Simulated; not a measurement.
# Rh2Li2Pt4, a composed functional: a self-consistent calculation at fixed positions

Program: an electronic-structure code (development build), plane waves with its own PAW datasets. The cell is a known structure type with other elements put in, at an estimated volume. It was generated, and needn't be a real material.

## Input

Lengths are in Å, energies in eV and positions fractional. Keys for the starting density, mixing and convergence are left out.

```yaml
crystal:
  lattice:
    - [1.66436168, 2.88276391, 0.0]
    - [4.99308702, -2.88276391, 0.0]
    - [-1.66436267, 0.96092164, 5.25395102]
  atoms:
    - { symbol: Rh, position: [0.0, 0.0, 0.0] }
    - { symbol: Rh, position: [0.5, 0.5, 0.0] }
    - { symbol: Li, position: [0.0, 0.5, 0.5] }
    - { symbol: Li, position: [0.5, 0.0, 0.5] }
    - { symbol: Pt, position: [0.0, 0.25, 0.75] }
    - { symbol: Pt, position: [0.5, 0.75, 0.75] }
    - { symbol: Pt, position: [0.0, 0.75, 0.25] }
    - { symbol: Pt, position: [0.5, 0.25, 0.25] }
kpoints:
  mp_grid: { grid: [5, 4, 4], shift: [0.5, 0.0, 0.5] }
magnetization:
  spin_polarized: false
scf:
  occupations: { method: fermi_dirac, width: 0.0255 }
hamiltonian:
  pseudopotentials: { kind: paw }
  xc:
    exchange: { pbe: { weight: 1.0, kappa: 0.545, mu: 0.2562 } }
    correlation: { pbe: 1.0 }
basis:
  ecutwfc: 420
```

## Result

- Free energy: -63496.1709 eV per cell, -7937.0214 eV per atom (its zero depends on the PAW datasets)
- Energy extrapolated to zero smearing: -63496.1578 eV per cell
- Valence electrons: 112
- k-points at the start of the run: 24
- Spin: not polarised

Electrons near each atom are the smooth valence density's integral over a sphere (radii in Å: Rh 1.40, Li 1.40, Pt 1.40). The spheres may overlap, only waves up to 11 Å⁻¹ are summed, and the values aren't ionic charges.

| Atom | Electrons |
|---|---|
| Rh 1 | 17.41 |
| Rh 2 | 17.41 |
| Li 3 | 4.22 |
| Li 4 | 4.22 |
| Pt 5 | 17.48 |
| Pt 6 | 17.48 |
| Pt 7 | 17.48 |
| Pt 8 | 17.48 |

Long-wave Fourier components of the smooth valence density, as its integral over the cell times exp(-iG·r), in electrons:

| h k l | d, Å | Re | Im |
|---|---|---|---|
| 0 0 1 | 5.254 | 23.9 | 0.00 |
| 1 1 0 | 2.836 | 16.7 | 0.00 |
| 1 -1 0 | 2.836 | 16.7 | 0.00 |
| 0 2 -1 | 2.836 | 16.7 | 0.00 |
| 1 1 -1 | 2.707 | -16.2 | 0.00 |
| 1 -1 1 | 2.707 | -16.2 | 0.00 |
| 0 2 0 | 2.707 | -16.2 | 0.00 |
| 0 0 2 | 2.627 | -15.4 | 0.00 |
| 1 1 1 | 2.327 | 52.0 | 0.00 |
| 1 -1 -1 | 2.327 | 52.0 | 0.00 |
| 0 2 -2 | 2.327 | 52.0 | 0.00 |
| 1 1 -2 | 2.127 | 11.4 | 0.00 |
| 1 -1 2 | 2.127 | 11.4 | 0.00 |
| 0 2 1 | 2.127 | 11.4 | 0.00 |

This state isn't known to be the ground state.
